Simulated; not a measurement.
# Rh2As, HSE06 with spin-orbit coupling: a self-consistent calculation at fixed positions

Program: an electronic-structure code (development build), plane waves with its own PAW datasets. The cell is a known structure type with other elements put in, at an estimated volume. It was generated, and needn't be a real material.

## Input

Lengths are in Å, energies in eV and positions fractional. Keys for the starting density, mixing and convergence are left out.

```yaml
crystal:
  lattice:
    - [0.0, 2.797604, 2.797604]
    - [2.797604, 0.0, 2.797604]
    - [2.797604, 2.797604, 0.0]
  atoms:
    - { symbol: Rh, position: [0.25, 0.25, 0.25] }
    - { symbol: Rh, position: [0.75, 0.75, 0.75] }
    - { symbol: As, position: [0.0, 0.0, 0.0] }
kpoints:
  mp_grid: { grid: [3, 3, 3], shift: [0, 0, 0] }
magnetization:
  noncollinear: true
  spin_orbit: true
scf:
  occupations: { method: fermi_dirac, width: 0.0595 }
hamiltonian:
  pseudopotentials: { kind: paw_fr }
  xc: hse06
basis:
  ecutwfc: 420
```

## Result

The hybrid ran on the mesh above. Its free energy and density were then corrected to a 6×6×6 mesh, by adding the change that a PBE run showed between the two meshes.

- Free energy: -17665.9806 eV per cell, -5888.6602 eV per atom (its zero depends on the PAW datasets)
- Valence electrons: 49
- k-points at the start of the run: 4
- Spin: spinor wavefunctions, with every site's spin moment under 0.01 μB

Electrons near each atom are the smooth valence density's integral over a sphere (radii in Å: Rh 1.40, As 1.40). The spheres may overlap, only waves up to 11 Å⁻¹ are summed, and the values aren't ionic charges.

| Atom | Electrons |
|---|---|
| Rh 1 | 16.64 |
| Rh 2 | 16.64 |
| As 3 | 14.90 |

Long-wave Fourier components of the smooth valence density, as its integral over the cell times exp(-iG·r), in electrons:

| h k l | d, Å | Re | Im |
|---|---|---|---|
| 0 0 1 | 3.230 | 10.4 | 0.00 |
| 0 1 0 | 3.230 | 10.4 | 0.00 |
| 1 0 0 | 3.230 | 10.4 | 0.00 |
| 1 1 1 | 3.230 | 10.4 | 0.00 |
| 0 1 1 | 2.798 | -10.6 | 0.00 |
| 1 0 1 | 2.798 | -10.6 | 0.00 |
| 1 1 0 | 2.798 | -10.6 | 0.00 |
| 0 1 -1 | 1.978 | 20.2 | 0.00 |
| 1 0 -1 | 1.978 | 20.2 | 0.00 |
| 1 1 2 | 1.978 | 20.2 | 0.00 |
| 1 2 1 | 1.978 | 20.2 | 0.00 |
| 1 -1 0 | 1.978 | 20.2 | 0.00 |
| 2 1 1 | 1.978 | 20.2 | 0.00 |
| 0 1 2 | 1.687 | 5.84 | 0.00 |

This state isn't known to be the ground state.
